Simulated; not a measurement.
# Sc2Si2O7, a composed functional: a self-consistent calculation at fixed positions

Program: an electronic-structure code (development build), plane waves with its own PAW datasets. The cell is a known structure type with other elements put in, at an estimated volume. It was generated, and needn't be a real material.

## Input

Lengths are in Å, energies in eV and positions fractional. Keys for the starting density, mixing and convergence are left out.

```yaml
crystal:
  lattice:
    - [3.297004, 4.30181, 0.0]
    - [3.297004, -4.30181, 0.0]
    - [0.957246, 0.0, -4.457567]
  atoms:
    - { symbol: Sc, position: [0.30687, 0.69313, 0.0] }
    - { symbol: Sc, position: [0.69313, 0.30687, 0.0] }
    - { symbol: Si, position: [0.2189, 0.2189, 0.5875] }
    - { symbol: Si, position: [0.7811, 0.7811, 0.4125] }
    - { symbol: O, position: [0.0, 0.0, 0.5] }
    - { symbol: O, position: [0.3831, 0.3831, 0.2849] }
    - { symbol: O, position: [0.6169, 0.6169, 0.7151] }
    - { symbol: O, position: [0.3865, 0.0857, 0.7803] }
    - { symbol: O, position: [0.9143, 0.6135, 0.2197] }
    - { symbol: O, position: [0.6135, 0.9143, 0.2197] }
    - { symbol: O, position: [0.0857, 0.3865, 0.7803] }
kpoints:
  mp_grid: { grid: [4, 4, 4], shift: [0.0, 0.0, 0.5] }
magnetization:
  spin_polarized: false
scf:
  occupations: { method: cold, width: 0.011 }
  lower_state_search: "off"
hamiltonian:
  pseudopotentials: { kind: paw }
  xc:
    exchange: { pbe: { weight: 1.0, kappa: 0.737, mu: 0.2496 } }
    correlation: pbe
basis:
  ecutwfc: 420
```

## Result

- Free energy: -9568.0687 eV per cell, -869.8244 eV per atom (its zero depends on the PAW datasets)
- Energy extrapolated to zero smearing: -9568.0687 eV per cell
- Valence electrons: 72
- k-points at the start of the run: 20
- Spin: not polarised

Electrons near each atom are the smooth valence density's integral over a sphere (radii in Å: Sc 1.40, Si 1.40, O 0.95). The spheres may overlap, only waves up to 11 Å⁻¹ are summed, and the values aren't ionic charges.

| Atom | Electrons |
|---|---|
| Sc 1 | 9.71 |
| Sc 2 | 9.71 |
| Si 3 | 8.24 |
| Si 4 | 8.24 |
| O 5 | 6.07 |
| O 6 | 5.93 |
| O 7 | 5.93 |
| O 8 | 5.89 |
| O 9 | 5.89 |
| O 10 | 5.89 |
| O 11 | 5.89 |

Long-wave Fourier components of the smooth valence density, as its integral over the cell times exp(-iG·r), in electrons:

| h k l | d, Å | Re | Im |
|---|---|---|---|
| 0 1 0 | 5.159 | -6.69 | 0.00 |
| 1 0 0 | 5.159 | -6.69 | 0.00 |
| 0 0 1 | 4.458 | 9.08 | 0.00 |
| 1 -1 0 | 4.302 | 1.27 | 0.00 |
| 0 1 1 | 3.694 | -2.30 | 0.00 |
| 1 0 1 | 3.694 | -2.30 | 0.00 |
| 1 1 0 | 3.224 | -2.08 | 0.00 |
| 0 1 -1 | 3.123 | -13.5 | 0.00 |
| 1 0 -1 | 3.123 | -13.5 | 0.00 |
| 1 -1 1 | 3.095 | -19.1 | 0.00 |
| 1 -1 -1 | 3.095 | -19.1 | 0.00 |
| 1 1 1 | 2.919 | 17.7 | 0.00 |
| 1 -2 0 | 2.620 | 6.64 | 0.00 |
| 2 -1 0 | 2.620 | 6.64 | 0.00 |

This state isn't known to be the ground state.
